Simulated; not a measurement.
# N8, a composed functional: a self-consistent calculation at fixed positions

Program: an electronic-structure code (development build), plane waves with its own PAW datasets. The cell is strained, with displaced atoms. It was generated, and needn't be a real material.

## Input

Lengths are in Å, energies in eV and positions fractional. Keys for the starting density, mixing and convergence are left out.

```yaml
crystal:
  lattice:
    - [5.74567377, 0.01262125, 0.03659923]
    - [0.01262125, 5.84863994, 0.03288339]
    - [0.03659923, 0.03288339, 5.83672697]
  atoms:
    - { symbol: "N", position: [0.0682391, 0.05296054, 0.05621564] }
    - { symbol: "N", position: [0.44032293, 0.95381904, 0.55537113] }
    - { symbol: "N", position: [0.55338935, 0.44942327, 0.95193877] }
    - { symbol: "N", position: [0.94682486, 0.53202339, 0.44899954] }
    - { symbol: "N", position: [0.95589313, 0.94336595, 0.94263544] }
    - { symbol: "N", position: [0.57049994, 0.04519911, 0.44268265] }
    - { symbol: "N", position: [0.43624188, 0.56288474, 0.05936122] }
    - { symbol: "N", position: [0.0477026, 0.4475124, 0.55820065] }
kpoints:
  mp_grid: { grid: [3, 3, 3], shift: [0.0, 0.5, 0.0] }
magnetization:
  spin_polarized: false
scf:
  occupations: { method: fermi_dirac }
  lower_state_search: "off"
hamiltonian:
  pseudopotentials: { kind: paw }
  xc: { exchange: { rpbe: 0.22, b88: 0.78 }, correlation: lda }
basis:
  ecutwfc: 420
```

## Result

- Free energy: -3133.7483 eV per cell, -391.7185 eV per atom (its zero depends on the PAW datasets)
- Energy extrapolated to zero smearing: -3133.7483 eV per cell
- Valence electrons: 40
- k-points at the start of the run: 14
- Spin: not polarised

Electrons near each atom are the smooth valence density's integral over a sphere (radii in Å: N 1.02). The spheres may overlap, only waves up to 11 Å⁻¹ are summed, and the values aren't ionic charges.

| Atom | Electrons |
|---|---|
| N 1 | 5.40 |
| N 2 | 5.45 |
| N 3 | 5.41 |
| N 4 | 5.97 |
| N 5 | 5.40 |
| N 6 | 5.45 |
| N 7 | 5.41 |
| N 8 | 5.97 |

Long-wave Fourier components of the smooth valence density, as its integral over the cell times exp(-iG·r), in electrons:

| h k l | d, Å | Re | Im |
|---|---|---|---|
| 0 1 0 | 5.848 | -0.02 | -0.11 |
| 0 0 1 | 5.836 | -0.01 | -0.13 |
| 1 0 0 | 5.745 | 0.37 | -0.47 |
| 0 1 1 | 4.154 | 0.03 | 0.79 |
| 1 0 1 | 4.120 | -0.28 | -0.59 |
| 0 1 -1 | 4.108 | 0.14 | 0.66 |
| 1 1 0 | 4.107 | -0.05 | -0.89 |
| 1 -1 0 | 4.090 | -0.71 | 0.32 |
| 1 0 -1 | 4.069 | -0.40 | -1.56 |
| 1 1 1 | 3.386 | 23.3 | -0.26 |
| 1 -1 1 | 3.351 | 23.9 | -0.81 |
| 1 -1 -1 | 3.348 | 22.9 | -0.69 |
| 1 1 -1 | 3.332 | 23.2 | 0.33 |
| 0 2 0 | 2.924 | 20.3 | 0.48 |

This state isn't known to be the ground state.
